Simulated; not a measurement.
# Yb2BaNiF5, PBE +U: a self-consistent calculation at fixed positions

Program: an electronic-structure code (development build), plane waves with its own PAW datasets. The cell is a known structure type with other elements put in, at an estimated volume. It was generated, and needn't be a real material.

## Input

Lengths are in Å, energies in eV and positions fractional. Keys for the starting density, mixing and convergence are left out.

```yaml
crystal:
  lattice:
    - [0.0, 5.79206227, 0.0]
    - [3.77961748, 0.0, 0.0]
    - [1.88980874, 2.89603114, -5.69908009]
  atoms:
    - { symbol: Yb, position: [0.7022, 0.2022, 0.5956] }
    - { symbol: Yb, position: [0.2978, 0.7978, 0.4044] }
    - { symbol: Ba, position: [0.0, 0.0, 0.0] }
    - { symbol: Ni, position: [0.5, 0.5, 0.0] }
    - { symbol: F, position: [0.1103, 0.3504, 0.2992] }
    - { symbol: F, position: [0.5905, 0.3504, 0.2992] }
    - { symbol: F, position: [0.8897, 0.6496, 0.7008] }
    - { symbol: F, position: [0.4095, 0.6496, 0.7008] }
    - { symbol: F, position: [0.5, 0.0, 0.0] }
kpoints:
  mp_grid: { grid: [4, 5, 3], shift: [0.0, 0.5, 0.5] }
magnetization:
  spin_polarized: true
scf:
  occupations: { method: fermi_dirac }
hamiltonian:
  pseudopotentials: { kind: paw }
  xc: pbe
  hubbard:
    projectors: all-electron-ortho-atomic
    sites:
      - { species: Ni, l: d, u_eff: 5.38 }
      - { species: Yb, l: f, u_eff: 7.48 }
basis:
  ecutwfc: 420
```

## Result

- Free energy: -43425.4666 eV per cell, -4825.0518 eV per atom (its zero depends on the PAW datasets)
- Energy extrapolated to zero smearing: -43425.4283 eV per cell
- Valence electrons: 111
- k-points at the start of the run: 31
- Spin: collinear
- Total spin moment of the cell: about 1.3 μB

Electrons near each atom are the smooth valence density's integral over a sphere (radii in Å: Yb 1.40, Ba 1.40, Ni 1.38, F 0.96). The spheres may overlap, only waves up to 11 Å⁻¹ are summed, and the values aren't ionic charges. The spin moments are the program's own, from other spheres that don't overlap.

| Atom | Electrons | Spin moment, μB |
|---|---|---|
| Yb 1 | 22.34 | 0.01 |
| Yb 2 | 22.34 | 0.01 |
| Ba 3 | 7.45 | 0.01 |
| Ni 4 | 18.01 | 0.88 |
| F 5 | 6.74 | 0.02 |
| F 6 | 6.74 | 0.02 |
| F 7 | 6.74 | 0.02 |
| F 8 | 6.74 | 0.02 |
| F 9 | 6.83 | 0.02 |

Long-wave Fourier components of the smooth valence density, as its integral over the cell times exp(-iG·r), in electrons:

| h k l | d, Å | Re | Im |
|---|---|---|---|
| 0 0 1 | 5.699 | -12.9 | 0.00 |
| 1 0 0 | 5.164 | -29.0 | 0.00 |
| 1 0 1 | 5.164 | -29.0 | 0.00 |
| 0 1 0 | 3.587 | -7.49 | 0.00 |
| 0 1 1 | 3.587 | -7.49 | 0.00 |
| 1 0 2 | 3.177 | 12.3 | 0.00 |
| 1 0 -1 | 3.177 | 12.3 | 0.00 |
| 1 1 1 | 3.165 | -20.5 | 0.00 |
| 1 -1 0 | 3.165 | -20.5 | 0.00 |
| 2 0 1 | 2.896 | 33.4 | 0.00 |
| 0 0 2 | 2.849 | 16.0 | 0.00 |
| 1 1 0 | 2.767 | 36.5 | 0.00 |
| 1 1 2 | 2.767 | 36.5 | 0.00 |
| 1 -1 1 | 2.767 | 36.5 | 0.00 |

This state isn't known to be the ground state.
